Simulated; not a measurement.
# Er4P8Cu4, r2SCAN: a self-consistent calculation at fixed positions

Program: an electronic-structure code (development build), plane waves with its own PAW datasets. The cell is strained, with displaced atoms. It was generated, and needn't be a real material.

## Input

Lengths are in Å, energies in eV and positions fractional. Keys for the starting density, mixing and convergence are left out.

```yaml
crystal:
  lattice:
    - [3.752528, -0.062959, 0.017669]
    - [-0.324131, 19.31506, 0.092508]
    - [0.011742, 0.018024, 3.66376]
  atoms:
    - { symbol: Er, position: [0.226389, 0.109631, 0.750777] }
    - { symbol: Er, position: [0.258638, 0.609278, 0.760543] }
    - { symbol: Er, position: [0.785314, 0.885365, 0.218888] }
    - { symbol: Er, position: [0.781528, 0.375524, 0.222282] }
    - { symbol: P, position: [0.313995, 0.993569, 0.285259] }
    - { symbol: P, position: [0.199466, 0.500413, 0.264376] }
    - { symbol: P, position: [0.734055, 0.990641, 0.773903] }
    - { symbol: P, position: [0.811818, 0.501611, 0.780736] }
    - { symbol: Cu, position: [0.193521, 0.249129, 0.218886] }
    - { symbol: Cu, position: [0.236037, 0.752715, 0.268239] }
    - { symbol: Cu, position: [0.771843, 0.746422, 0.753218] }
    - { symbol: Cu, position: [0.758196, 0.247563, 0.743348] }
    - { symbol: P, position: [0.270618, 0.328955, 0.724397] }
    - { symbol: P, position: [0.237608, 0.833233, 0.731162] }
    - { symbol: P, position: [0.763133, 0.674837, 0.211741] }
    - { symbol: P, position: [0.754024, 0.17849, 0.255324] }
kpoints:
  mp_grid: { grid: [5, 1, 5], shift: [0.0, 0.0, 0.0] }
magnetization:
  spin_polarized: false
scf:
  occupations: { method: fermi_dirac }
  lower_state_search: standard
hamiltonian:
  pseudopotentials: { kind: paw }
  xc: r2scan
basis:
  ecutwfc: 500
```

## Result

- Free energy: -80998.2150 eV per cell, -5062.3884 eV per atom (its zero depends on the PAW datasets)
- Energy extrapolated to zero smearing: -80997.4911 eV per cell
- Valence electrons: 204
- k-points at the start of the run: 13
- Spin: not polarised

Electrons near each atom are the smooth valence density's integral over a sphere (radii in Å: Er 1.40, P 1.39, Cu 1.40). The spheres may overlap, only waves up to 11 Å⁻¹ are summed, and the values aren't ionic charges.

| Atom | Electrons |
|---|---|
| Er 1 | 20.00 |
| Er 2 | 20.12 |
| Er 3 | 20.20 |
| Er 4 | 20.10 |
| P 5 | 4.60 |
| P 6 | 4.65 |
| P 7 | 4.62 |
| P 8 | 4.66 |
| Cu 9 | 19.14 |
| Cu 10 | 18.95 |
| Cu 11 | 19.01 |
| Cu 12 | 19.11 |
| P 13 | 4.84 |
| P 14 | 4.77 |
| P 15 | 4.89 |
| P 16 | 5.04 |

Long-wave Fourier components of the smooth valence density, as its integral over the cell times exp(-iG·r), in electrons:

| h k l | d, Å | Re | Im |
|---|---|---|---|
| 0 1 0 | 19.306 | 1.18 | -0.59 |
| 0 2 0 | 9.653 | -54.9 | 0.97 |
| 0 3 0 | 6.435 | 1.86 | 4.38 |
| 0 4 0 | 4.827 | 6.38 | -5.54 |
| 0 5 0 | 3.861 | -1.93 | 5.34 |
| 1 0 0 | 3.751 | 19.1 | 0.53 |
| 1 -1 0 | 3.705 | -1.67 | 4.68 |
| 0 0 1 | 3.663 | 8.02 | 0.92 |
| 1 1 0 | 3.659 | 2.04 | -3.68 |
| 0 1 1 | 3.606 | -1.78 | -3.40 |
| 0 1 -1 | 3.593 | -0.47 | -1.43 |
| 1 -2 0 | 3.537 | 44.2 | -9.80 |
| 1 2 0 | 3.457 | -60.8 | -0.56 |
| 0 2 1 | 3.437 | 55.3 | 7.61 |

This state isn't known to be the ground state.
